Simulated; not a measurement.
# Ba3In2BrO5, a composed functional: a self-consistent calculation at fixed positions

Program: an electronic-structure code (development build), plane waves with its own PAW datasets. The cell is a crystal's, with a point defect. It was generated, and needn't be a real material.

## Input

Lengths are in Å, energies in eV and positions fractional. Keys for the starting density, mixing and convergence are left out.

```yaml
crystal:
  lattice:
    - [-0.112576, 4.134772, 0.127073]
    - [4.286617, -0.112576, 0.037491]
    - [1.973103, 1.624986, -13.555434]
  atoms:
    - { symbol: Ba, position: [0.479376, 0.489732, 0.001703] }
    - { symbol: Ba, position: [0.336643, 0.335597, 0.315598] }
    - { symbol: Ba, position: [0.698101, 0.649441, 0.697804] }
    - { symbol: In, position: [0.067288, 0.093956, 0.835651] }
    - { symbol: In, position: [0.884736, 0.951622, 0.166289] }
    - { symbol: Br, position: [0.232666, 0.196868, 0.577221] }
    - { symbol: O, position: [0.619806, 0.119653, 0.812869] }
    - { symbol: O, position: [0.073009, 0.585604, 0.823924] }
    - { symbol: O, position: [0.376022, 0.913138, 0.162932] }
    - { symbol: O, position: [0.882848, 0.385971, 0.182145] }
    - { symbol: O, position: [0.017794, 0.027125, 0.001662] }
kpoints:
  mp_grid: { grid: [5, 4, 2], shift: [0.0, 0.5, 0.5] }
magnetization:
  spin_polarized: false
scf:
  occupations: { method: cold, width: 0.2024 }
  lower_state_search: "off"
hamiltonian:
  pseudopotentials: { kind: paw }
  xc:
    exchange: { pbe: { weight: 1.0, kappa: 1.159, mu: 0.1645 } }
    correlation: pbe
total_charge: 1
basis:
  ecutwfc: 420
```

## Result

- Free energy: -34393.3961 eV per cell, -3126.6724 eV per atom (its zero depends on the PAW datasets)
- Energy extrapolated to zero smearing: -34393.4151 eV per cell
- Valence electrons: 92
- k-points at the start of the run: 20
- Spin: not polarised

Electrons near each atom are the smooth valence density's integral over a sphere (radii in Å: Ba 1.40, In 1.40, Br 1.40, O 0.95). The spheres may overlap, only waves up to 11 Å⁻¹ are summed, and the values aren't ionic charges.

| Atom | Electrons |
|---|---|
| Ba 1 | 7.30 |
| Ba 2 | 7.32 |
| Ba 3 | 7.43 |
| In 4 | 11.75 |
| In 5 | 11.86 |
| Br 6 | 6.07 |
| O 7 | 5.68 |
| O 8 | 5.63 |
| O 9 | 5.60 |
| O 10 | 5.64 |
| O 11 | 5.55 |

Long-wave Fourier components of the smooth valence density, as its integral over the cell times exp(-iG·r), in electrons:

| h k l | d, Å | Re | Im |
|---|---|---|---|
| 0 0 1 | 13.617 | 26.0 | 3.65 |
| 0 0 2 | 6.809 | -19.4 | -5.18 |
| 0 0 3 | 4.539 | -19.5 | 1.89 |
| 0 1 0 | 4.242 | 11.8 | -9.98 |
| 0 1 1 | 4.217 | 9.68 | 0.01 |
| 1 0 0 | 4.115 | 12.3 | -1.75 |
| 1 0 1 | 4.043 | 9.70 | 6.46 |
| 0 1 -1 | 3.902 | 8.56 | 2.96 |
| 0 1 2 | 3.844 | 7.12 | -4.77 |
| 1 0 -1 | 3.843 | 8.65 | 1.07 |
| 1 0 2 | 3.674 | 4.96 | -5.66 |
| 0 0 4 | 3.404 | -4.56 | -4.33 |
| 0 1 -2 | 3.398 | -10.3 | 3.05 |
| 1 0 -2 | 3.387 | -12.7 | -8.13 |

This state isn't known to be the ground state.
